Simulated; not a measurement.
# CrCaTe6, HSE06: a self-consistent calculation at fixed positions

Program: an electronic-structure code (development build), plane waves with its own PAW datasets. The cell is a known structure type with other elements put in, at an estimated volume. It was generated, and needn't be a real material.

## Input

Lengths are in Å, energies in eV and positions fractional. Keys for the starting density, mixing and convergence are left out.

```yaml
crystal:
  lattice:
    - [3.575655, 6.193214, 0.0]
    - [-3.575655, 6.193214, 0.0]
    - [0.0, -4.12881, 6.322624]
  atoms:
    - { symbol: Cr, position: [0.0, 0.0, 0.0] }
    - { symbol: Ca, position: [0.5, 0.5, 0.5] }
    - { symbol: Te, position: [0.22, 0.63, 0.775] }
    - { symbol: Te, position: [0.925, 0.22, 0.775] }
    - { symbol: Te, position: [0.63, 0.925, 0.775] }
    - { symbol: Te, position: [0.78, 0.37, 0.225] }
    - { symbol: Te, position: [0.075, 0.78, 0.225] }
    - { symbol: Te, position: [0.37, 0.075, 0.225] }
kpoints:
  mp_grid: { grid: [2, 2, 2], shift: [0, 0, 0] }
magnetization:
  spin_polarized: false
scf:
  occupations: { method: methfessel_paxton, width: 0.1703 }
hamiltonian:
  pseudopotentials: { kind: paw }
  xc: hse06
basis:
  ecutwfc: 420
```

## Result

The hybrid ran on the mesh above. Its free energy and density were then corrected to a 3×3×3 mesh, by adding the change that a PBE run showed between the two meshes.

- Free energy: -47097.6366 eV per cell, -5887.2046 eV per atom (its zero depends on the PAW datasets)
- Valence electrons: 120
- k-points at the start of the run: 4
- Spin: not polarised

Electrons near each atom are the smooth valence density's integral over a sphere (radii in Å: Cr 1.40, Ca 1.40, Te 1.40). The spheres may overlap, only waves up to 11 Å⁻¹ are summed, and the values aren't ionic charges.

| Atom | Electrons |
|---|---|
| Cr 1 | 13.73 |
| Ca 2 | 8.45 |
| Te 3 | 13.99 |
| Te 4 | 13.99 |
| Te 5 | 13.99 |
| Te 6 | 13.99 |
| Te 7 | 13.99 |
| Te 8 | 13.99 |

Long-wave Fourier components of the smooth valence density, as its integral over the cell times exp(-iG·r), in electrons:

| h k l | d, Å | Re | Im |
|---|---|---|---|
| 0 0 1 | 6.323 | 17.3 | 0.00 |
| 1 0 0 | 5.887 | 15.0 | 0.00 |
| 0 1 0 | 5.887 | 15.0 | 0.00 |
| 1 1 -1 | 5.887 | 15.0 | 0.00 |
| 1 0 -1 | 5.186 | 26.4 | 0.00 |
| 1 1 0 | 5.186 | 26.4 | 0.00 |
| 0 1 -1 | 5.186 | 26.4 | 0.00 |
| 0 1 1 | 3.765 | 14.2 | 0.00 |
| 1 0 1 | 3.765 | 14.2 | 0.00 |
| 1 1 -2 | 3.765 | 14.2 | 0.00 |
| 1 -1 0 | 3.576 | -13.2 | 0.00 |
| 2 1 -1 | 3.576 | -13.2 | 0.00 |
| 1 2 -1 | 3.576 | -13.2 | 0.00 |
| 0 1 -2 | 3.235 | -2.23 | 0.00 |

This state isn't known to be the ground state.
